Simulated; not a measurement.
# O2Sm2S, PBE: a self-consistent calculation at fixed positions

Program: an electronic-structure code (development build), plane waves with its own PAW datasets. The cell is a slab in vacuum. It was generated, and needn't be a real material.

## Input

Lengths are in Å, energies in eV and positions fractional. Keys for the starting density, mixing and convergence are left out.

```yaml
crystal:
  lattice:
    - [3.790722, 0.0, 0.0]
    - [1.99136, -3.224392, 0.0]
    - [0.0, 0.0, 22.25454684]
  atoms:
    - { symbol: O, position: [0.673116, 0.679716, 0.38194442] }
    - { symbol: O, position: [0.286747, 0.310662, 0.61805558] }
    - { symbol: Sm, position: [0.706612, 0.66052, 0.5746347] }
    - { symbol: Sm, position: [0.333935, 0.36811, 0.42204505] }
    - { symbol: S, position: [0.998836, 0.058876, 0.49683819] }
kpoints:
  mp_grid: { grid: [6, 6, 1], shift: [0.5, 0.5, 0.0] }
magnetization:
  spin_polarized: true
scf:
  occupations: { method: fermi_dirac }
hamiltonian:
  pseudopotentials: { kind: paw }
  xc: pbe
efield:
  axis: 3
  dipole_correction: true
  amplitude: -0.278
basis:
  ecutwfc: 420
```

## Result

- Free energy: -18532.9193 eV per cell, -3706.5839 eV per atom (its zero depends on the PAW datasets)
- Energy extrapolated to zero smearing: -18532.7409 eV per cell
- Valence electrons: 50
- k-points at the start of the run: 18
- Spin: collinear
- Total spin moment of the cell: about 10.0 μB

Electrons near each atom are the smooth valence density's integral over a sphere (radii in Å: O 0.95, Sm 1.40, S 1.32). The spheres may overlap, only waves up to 11 Å⁻¹ are summed, and the values aren't ionic charges. The spin moments are the program's own, from other spheres that don't overlap.

| Atom | Electrons | Spin moment, μB |
|---|---|---|
| O 1 | 5.57 | -0.22 |
| O 2 | 5.60 | -0.18 |
| Sm 3 | 13.87 | 4.89 |
| Sm 4 | 13.79 | 5.00 |
| S 5 | 5.58 | -0.12 |

Long-wave Fourier components of the smooth valence density, as its integral over the cell times exp(-iG·r), in electrons:

| h k l | d, Å | Re | Im |
|---|---|---|---|
| 0 0 1 | 22.255 | -42.7 | -0.38 |
| 0 0 2 | 11.127 | 23.9 | 0.56 |
| 0 0 3 | 7.418 | -1.93 | -0.44 |
| 0 0 4 | 5.564 | -14.9 | 0.05 |
| 0 0 5 | 4.451 | 21.8 | 0.44 |
| 0 0 6 | 3.709 | -19.0 | -0.82 |
| 1 1 0 | 3.310 | -13.1 | -0.22 |
| 1 1 1 | 3.274 | 13.1 | -2.08 |
| 1 1 -1 | 3.274 | 7.42 | 2.53 |
| 1 0 0 | 3.225 | -7.43 | 0.51 |
| 0 1 0 | 3.224 | -12.2 | -0.22 |
| 1 0 1 | 3.192 | 4.02 | 1.15 |
| 1 0 -1 | 3.192 | 7.45 | -2.35 |
| 0 1 1 | 3.191 | 9.07 | 1.04 |

This state isn't known to be the ground state. An open f shell has many self-consistent states, and a run often ends in a higher one.
